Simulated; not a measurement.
# S8Pd2Sn2Na2, r2SCAN: a self-consistent calculation at fixed positions

Program: an electronic-structure code (development build), plane waves with its own PAW datasets. The cell is a known structure type with other elements put in, at an estimated volume. It was generated, and needn't be a real material.

## Input

Lengths are in Å, energies in eV and positions fractional. Keys for the starting density, mixing and convergence are left out.

```yaml
crystal:
  lattice:
    - [0.0, 7.428108, 0.0]
    - [7.428108, 0.0, 0.0]
    - [3.714054, 3.714054, -6.216417]
  atoms:
    - { symbol: S, position: [0.29176, 0.491, 0.71724] }
    - { symbol: S, position: [0.491, 0.991, 0.71724] }
    - { symbol: S, position: [0.991, 0.79176, 0.71724] }
    - { symbol: S, position: [0.79176, 0.29176, 0.71724] }
    - { symbol: S, position: [0.20824, 0.70824, 0.28276] }
    - { symbol: S, position: [0.009, 0.20824, 0.28276] }
    - { symbol: S, position: [0.509, 0.009, 0.28276] }
    - { symbol: S, position: [0.70824, 0.509, 0.28276] }
    - { symbol: Pd, position: [0.0, 0.5, 0.0] }
    - { symbol: Pd, position: [0.5, 0.0, 0.0] }
    - { symbol: Sn, position: [0.25, 0.75, 0.5] }
    - { symbol: Sn, position: [0.75, 0.25, 0.5] }
    - { symbol: Na, position: [0.25, 0.25, 0.5] }
    - { symbol: Na, position: [0.75, 0.75, 0.5] }
kpoints:
  mp_grid: { grid: [3, 3, 3], shift: [0.0, 0.0, 0.0] }
magnetization:
  spin_polarized: false
scf:
  occupations: { method: fermi_dirac }
  lower_state_search: "off"
hamiltonian:
  pseudopotentials: { kind: paw }
  xc: r2scan
basis:
  ecutwfc: 500
```

## Result

- Free energy: -36270.6859 eV per cell, -2590.7633 eV per atom (its zero depends on the PAW datasets)
- Energy extrapolated to zero smearing: -36270.5101 eV per cell
- Valence electrons: 130
- k-points at the start of the run: 6
- Spin: not polarised

Electrons near each atom are the smooth valence density's integral over a sphere (radii in Å: S 1.32, Pd 1.40, Sn 1.40, Na 1.40). The spheres may overlap, only waves up to 11 Å⁻¹ are summed, and the values aren't ionic charges.

| Atom | Electrons |
|---|---|
| S 1 | 5.64 |
| S 2 | 5.64 |
| S 3 | 5.64 |
| S 4 | 5.64 |
| S 5 | 5.64 |
| S 6 | 5.64 |
| S 7 | 5.64 |
| S 8 | 5.64 |
| Pd 9 | 17.38 |
| Pd 10 | 17.38 |
| Sn 11 | 13.71 |
| Sn 12 | 13.71 |
| Na 13 | 8.15 |
| Na 14 | 8.15 |

Long-wave Fourier components of the smooth valence density, as its integral over the cell times exp(-iG·r), in electrons:

| h k l | d, Å | Re | Im |
|---|---|---|---|
| 0 0 1 | 6.216 | -16.0 | 0.00 |
| 1 1 1 | 5.253 | -50.3 | 0.00 |
| 1 -1 0 | 5.253 | -50.3 | 0.00 |
| 1 1 0 | 4.012 | -20.3 | 0.00 |
| 1 1 2 | 4.012 | -20.3 | 0.00 |
| 1 -1 1 | 4.012 | -20.3 | 0.00 |
| 1 -1 -1 | 4.012 | -20.3 | 0.00 |
| 0 2 1 | 3.714 | 51.1 | 0.00 |
| 2 0 1 | 3.714 | 51.1 | 0.00 |
| 1 2 1 | 3.209 | 11.3 | 0.00 |
| 1 2 2 | 3.209 | 11.3 | 0.00 |
| 1 -2 0 | 3.209 | -11.3 | 0.00 |
| 1 -2 -1 | 3.209 | -11.3 | 0.00 |
| 2 1 1 | 3.209 | -11.3 | 0.00 |

This state isn't known to be the ground state.
